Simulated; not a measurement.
# BeSe2, a composed functional: a self-consistent calculation at fixed positions

Program: an electronic-structure code (development build), plane waves with its own PAW datasets. The cell is a crystal's, with a point defect. It was generated, and needn't be a real material.

## Input

Lengths are in Å, energies in eV and positions fractional. Keys for the starting density, mixing and convergence are left out.

```yaml
crystal:
  lattice:
    - [-2.446642, 5.038688, 2.599408]
    - [2.403977, 0.038485, 2.479773]
    - [2.474104, 2.548896, -0.031642]
  atoms:
    - { symbol: Be, position: [0.986699, 0.959171, 0.01168] }
    - { symbol: Se, position: [0.124517, 0.316391, 0.267113] }
    - { symbol: Se, position: [0.626631, 0.880754, 0.280249] }
kpoints:
  mp_grid: { grid: [3, 6, 6], shift: [0.0, 0.0, 0.0] }
magnetization:
  spin_polarized: false
scf:
  occupations: { method: fermi_dirac }
  lower_state_search: "off"
hamiltonian:
  pseudopotentials: { kind: paw }
  xc:
    exchange: { pbe: { weight: 1.0, kappa: 1.187, mu: 0.1408 } }
    correlation: pbesol
basis:
  ecutwfc: 420
```

## Result

- Free energy: -10962.3727 eV per cell, -3654.1242 eV per atom (its zero depends on the PAW datasets)
- Energy extrapolated to zero smearing: -10962.3298 eV per cell
- Valence electrons: 34
- k-points at the start of the run: 56
- Spin: not polarised

Electrons near each atom are the smooth valence density's integral over a sphere (radii in Å: Be 1.31, Se 1.40). The spheres may overlap, only waves up to 11 Å⁻¹ are summed, and the values aren't ionic charges.

| Atom | Electrons |
|---|---|
| Be 1 | 2.42 |
| Se 2 | 15.08 |
| Se 3 | 14.67 |

Long-wave Fourier components of the smooth valence density, as its integral over the cell times exp(-iG·r), in electrons:

| h k l | d, Å | Re | Im |
|---|---|---|---|
| 1 0 0 | 5.825 | 1.58 | 0.23 |
| 1 0 1 | 3.053 | 1.16 | -0.92 |
| 0 1 0 | 2.990 | 4.05 | -2.45 |
| 0 1 1 | 2.958 | -3.10 | -3.56 |
| 0 0 1 | 2.930 | -2.61 | -21.1 |
| 2 0 0 | 2.912 | 0.38 | -21.1 |
| 1 1 1 | 2.879 | 0.20 | 20.6 |
| 1 -1 0 | 2.820 | 3.95 | 20.0 |
| 1 1 0 | 2.524 | -18.2 | -2.93 |
| 2 0 1 | 2.524 | -18.6 | 2.99 |
| 1 -1 -1 | 2.448 | -17.9 | 0.38 |
| 1 0 -1 | 2.327 | 0.72 | -0.24 |
| 2 1 1 | 2.319 | -3.03 | 3.31 |
| 2 -1 0 | 2.244 | 2.06 | -2.60 |

This state isn't known to be the ground state.
